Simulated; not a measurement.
# Ga2B2Sr, PBE: a self-consistent calculation at fixed positions

Program: an electronic-structure code (development build), plane waves with its own PAW datasets. The cell is a known structure type with other elements put in, at an estimated volume. It was generated, and needn't be a real material.

## Input

Lengths are in Å, energies in eV and positions fractional. Keys for the starting density, mixing and convergence are left out.

```yaml
crystal:
  lattice:
    - [2.21762, 3.841028, 0.0]
    - [-2.21762, 3.841028, 0.0]
    - [0.0, 0.0, 4.743967]
  atoms:
    - { symbol: Ga, position: [0.3333, 0.3334, 0.4656] }
    - { symbol: Ga, position: [0.6667, 0.6666, 0.5344] }
    - { symbol: B, position: [0.3333, 0.3334, 0.1067] }
    - { symbol: B, position: [0.6667, 0.6666, 0.8933] }
    - { symbol: Sr, position: [0.0, 0.0, 0.0] }
kpoints:
  mp_grid: { grid: [5, 5, 4], shift: [0.0, 0.0, 0.5] }
magnetization:
  spin_polarized: false
scf:
  occupations: { method: fermi_dirac, width: 0.0143 }
  lower_state_search: "off"
hamiltonian:
  pseudopotentials: { kind: paw }
  xc: pbe
basis:
  ecutwfc: 420
```

## Result

- Free energy: -11415.0618 eV per cell, -2283.0124 eV per atom (its zero depends on the PAW datasets)
- Energy extrapolated to zero smearing: -11415.0607 eV per cell
- Valence electrons: 42
- k-points at the start of the run: 30
- Spin: not polarised

Electrons near each atom are the smooth valence density's integral over a sphere (radii in Å: Ga 1.40, B 1.15, Sr 1.40). The spheres may overlap, only waves up to 11 Å⁻¹ are summed, and the values aren't ionic charges.

| Atom | Electrons |
|---|---|
| Ga 1 | 12.62 |
| Ga 2 | 12.62 |
| B 3 | 2.85 |
| B 4 | 2.85 |
| Sr 5 | 8.28 |

Long-wave Fourier components of the smooth valence density, as its integral over the cell times exp(-iG·r), in electrons:

| h k l | d, Å | Re | Im |
|---|---|---|---|
| 0 0 1 | 4.744 | -10.9 | 0.00 |
| 0 1 0 | 3.841 | -6.18 | 0.00 |
| 1 0 0 | 3.841 | -6.17 | 0.00 |
| 1 1 0 | 3.841 | -6.17 | 0.00 |
| 0 1 1 | 2.985 | 7.47 | 0.00 |
| 0 1 -1 | 2.985 | 17.3 | 0.00 |
| 1 0 1 | 2.985 | 7.46 | 0.00 |
| 1 0 -1 | 2.985 | 17.3 | 0.00 |
| 1 1 1 | 2.985 | 17.3 | 0.00 |
| 1 1 -1 | 2.985 | 7.46 | 0.00 |
| 0 0 2 | 2.372 | 17.7 | 0.00 |
| 1 2 0 | 2.218 | 19.1 | 0.00 |
| 1 -1 0 | 2.218 | 19.1 | 0.00 |
| 2 1 0 | 2.218 | 19.1 | 0.00 |

This state isn't known to be the ground state.
